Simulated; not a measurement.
# Si4Ir4, r2SCAN: a self-consistent calculation at fixed positions

Program: an electronic-structure code (development build), plane waves with its own PAW datasets. The cell is disordered. It was generated, and needn't be a real material.

## Input

Lengths are in Å, energies in eV and positions fractional. Keys for the starting density, mixing and convergence are left out.

```yaml
crystal:
  lattice:
    - [5.544195, -0.157908, -0.43971]
    - [0.121531, 4.965175, -0.813849]
    - [-0.925814, 0.729686, 4.406554]
  atoms:
    - { symbol: Si, position: [0.002542, 0.567925, 0.575948] }
    - { symbol: Si, position: [0.35079, 0.005415, 0.86389] }
    - { symbol: Si, position: [0.294301, 0.235497, 0.409611] }
    - { symbol: Si, position: [0.442575, 0.431447, 0.034636] }
    - { symbol: Ir, position: [0.874288, 0.322892, 0.014405] }
    - { symbol: Ir, position: [0.865976, 0.047543, 0.512006] }
    - { symbol: Ir, position: [0.469824, 0.735489, 0.471029] }
    - { symbol: Ir, position: [0.020163, 0.818644, 0.066592] }
kpoints:
  mp_grid: { grid: [4, 4, 4], shift: [0.0, 0.5, 0.0] }
magnetization:
  spin_polarized: false
scf:
  occupations: { method: fermi_dirac }
  lower_state_search: "off"
hamiltonian:
  pseudopotentials: { kind: paw }
  xc: r2scan
basis:
  ecutwfc: 500
```

## Result

- Free energy: -50349.1348 eV per cell, -6293.6419 eV per atom (its zero depends on the PAW datasets)
- Energy extrapolated to zero smearing: -50349.0452 eV per cell
- Valence electrons: 84
- k-points at the start of the run: 32
- Spin: not polarised

Electrons near each atom are the smooth valence density's integral over a sphere (radii in Å: Si 1.40, Ir 1.40). The spheres may overlap, only waves up to 11 Å⁻¹ are summed, and the values aren't ionic charges.

| Atom | Electrons |
|---|---|
| Si 1 | 3.51 |
| Si 2 | 3.67 |
| Si 3 | 3.69 |
| Si 4 | 3.64 |
| Ir 5 | 16.17 |
| Ir 6 | 16.12 |
| Ir 7 | 16.04 |
| Ir 8 | 16.19 |

Long-wave Fourier components of the smooth valence density, as the integral over the cell of the density times exp(-iG·r), in electrons:

| h k l | d, Å | Re | Im |
|---|---|---|---|
| 1 0 0 | 5.336 | 17.4 | 10.6 |
| 0 1 0 | 5.033 | 9.90 | 7.30 |
| 0 0 1 | 4.375 | -1.11 | -6.90 |
| 1 0 -1 | 3.981 | 20.9 | 2.60 |
| 1 1 0 | 3.676 | 20.5 | -5.51 |
| 1 -1 0 | 3.646 | -3.08 | 12.1 |
| 0 1 -1 | 3.303 | -13.7 | -8.42 |
| 0 1 1 | 3.300 | -5.10 | -7.88 |
| 1 1 -1 | 3.133 | -2.36 | 5.32 |
| 1 -1 -1 | 3.112 | -7.67 | -23.5 |
| 1 0 1 | 2.993 | 16.3 | -1.65 |
| 2 0 0 | 2.668 | 16.0 | 19.9 |
| 2 0 -1 | 2.633 | 1.20 | -0.04 |
| 1 1 1 | 2.577 | -0.87 | -0.20 |

This state isn't known to be the ground state.
